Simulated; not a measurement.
# O2Bi2FCa2, a composed functional: a self-consistent calculation at fixed positions

Program: an electronic-structure code (development build), plane waves with its own PAW datasets. The cell is a crystal's, with a point defect. It was generated, and needn't be a real material.

## Input

Lengths are in Å, energies in eV and positions fractional. Keys for the starting density, mixing and convergence are left out.

```yaml
crystal:
  lattice:
    - [2.555183, 2.495115, -0.007292]
    - [2.624835, -2.564767, -0.024926]
    - [0.081687, -0.044709, -13.569479]
  atoms:
    - { symbol: O, position: [0.220047, 0.242167, 0.984166] }
    - { symbol: O, position: [0.785261, 0.775336, 0.011111] }
    - { symbol: Bi, position: [0.309286, 0.696061, 0.896584] }
    - { symbol: Bi, position: [0.729769, 0.266804, 0.095264] }
    - { symbol: F, position: [0.223964, 0.240098, 0.490608] }
    - { symbol: Ca, position: [0.263943, 0.75113, 0.588491] }
    - { symbol: Ca, position: [0.715471, 0.221375, 0.425295] }
kpoints:
  mp_grid: { grid: [5, 5, 2], shift: [0.5, 0.0, 0.5] }
magnetization:
  spin_polarized: false
scf:
  occupations: { method: fermi_dirac }
  lower_state_search: "off"
hamiltonian:
  pseudopotentials: { kind: paw }
  xc: { exchange: r2scan, correlation: pbe }
basis:
  ecutwfc: 500
```

## Result

- Free energy: -30406.9842 eV per cell, -4343.8549 eV per atom (its zero depends on the PAW datasets)
- Energy extrapolated to zero smearing: -30406.9314 eV per cell
- Valence electrons: 69
- k-points at the start of the run: 25
- Spin: not polarised

Electrons near each atom are the smooth valence density's integral over a sphere (radii in Å: O 0.95, Bi 1.40, F 0.96, Ca 1.40). The spheres may overlap, only waves up to 11 Å⁻¹ are summed, and the values aren't ionic charges.

| Atom | Electrons |
|---|---|
| O 1 | 5.77 |
| O 2 | 5.76 |
| Bi 3 | 12.77 |
| Bi 4 | 12.77 |
| F 5 | 6.89 |
| Ca 6 | 8.48 |
| Ca 7 | 8.85 |

Long-wave Fourier components of the smooth valence density, as its integral over the cell times exp(-iG·r), in electrons:

| h k l | d, Å | Re | Im |
|---|---|---|---|
| 0 0 1 | 13.569 | 11.6 | 1.10 |
| 0 0 2 | 6.784 | 34.8 | 0.76 |
| 0 0 3 | 4.523 | -3.11 | -1.09 |
| 0 1 0 | 3.669 | -1.54 | -6.20 |
| 1 0 0 | 3.570 | -3.43 | -5.05 |
| 0 1 1 | 3.553 | -19.6 | 3.38 |
| 0 1 -1 | 3.530 | 12.3 | 6.97 |
| 1 0 1 | 3.456 | 15.4 | 4.92 |
| 1 0 -1 | 3.450 | -17.1 | 6.96 |
| 0 0 4 | 3.392 | -4.86 | 1.44 |
| 0 1 2 | 3.245 | -2.54 | -8.37 |
| 0 1 -2 | 3.209 | 4.31 | -6.21 |
| 1 0 2 | 3.164 | 8.05 | -6.01 |
| 1 0 -2 | 3.155 | -6.89 | -1.31 |

This state isn't known to be the ground state.
